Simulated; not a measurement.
# KCl, a composed functional: a self-consistent calculation at fixed positions

Program: an electronic-structure code (development build), plane waves with its own PAW datasets. The cell is a known structure type with other elements put in, at an estimated volume, with no exact symmetry. It was generated, and needn't be a real material.

## Input

Lengths are in Å, energies in eV and positions fractional. Keys for the starting density, mixing and convergence are left out.

```yaml
crystal:
  lattice:
    - [-0.00561012, 3.14494121, 3.18375041]
    - [3.13849128, 0.02782732, 3.15031297]
    - [3.13117238, 3.10418587, 0.03514522]
  atoms:
    - { symbol: K, position: [0.933854, 0.042274, 0.008761] }
    - { symbol: Cl, position: [0.504689, 0.466177, 0.485919] }
kpoints:
  mp_grid: { grid: [5, 5, 5], shift: [0.0, 0.5, 0.5] }
magnetization:
  spin_polarized: false
scf:
  occupations: { method: fermi_dirac }
  lower_state_search: "off"
hamiltonian:
  pseudopotentials: { kind: paw }
  xc: { exchange: { rpbe: 0.45, b88: 0.55 }, correlation: pbe }
basis:
  ecutwfc: 420
```

## Result

- Free energy: -2629.2481 eV per cell, -1314.6240 eV per atom (its zero depends on the PAW datasets)
- Energy extrapolated to zero smearing: -2629.2481 eV per cell
- Valence electrons: 16
- k-points at the start of the run: 63
- Spin: not polarised

Electrons near each atom are the smooth valence density's integral over a sphere (radii in Å: K 1.40, Cl 1.28). The spheres may overlap, only waves up to 11 Å⁻¹ are summed, and the values aren't ionic charges.

| Atom | Electrons |
|---|---|
| K 1 | 7.86 |
| Cl 2 | 6.26 |

Long-wave Fourier components of the smooth valence density, as its integral over the cell times exp(-iG·r), in electrons:

| h k l | d, Å | Re | Im |
|---|---|---|---|
| 1 0 0 | 3.648 | 0.86 | 2.52 |
| 1 1 1 | 3.639 | 1.50 | -0.66 |
| 0 1 0 | 3.596 | 1.27 | -2.49 |
| 0 0 1 | 3.585 | 1.38 | -0.72 |
| 1 1 0 | 3.149 | 9.01 | 1.49 |
| 0 1 1 | 3.138 | 8.66 | -0.51 |
| 1 0 1 | 3.110 | 8.67 | 2.06 |
| 2 1 1 | 2.237 | 5.01 | 2.21 |
| 1 2 1 | 2.223 | 5.18 | 0.29 |
| 1 0 -1 | 2.222 | 5.05 | 1.37 |
| 1 -1 0 | 2.213 | 4.57 | 1.75 |
| 1 1 2 | 2.204 | 5.23 | 0.80 |
| 0 1 -1 | 2.189 | 5.20 | -0.49 |
| 2 1 0 | 1.908 | 1.16 | 1.27 |

This state isn't known to be the ground state.
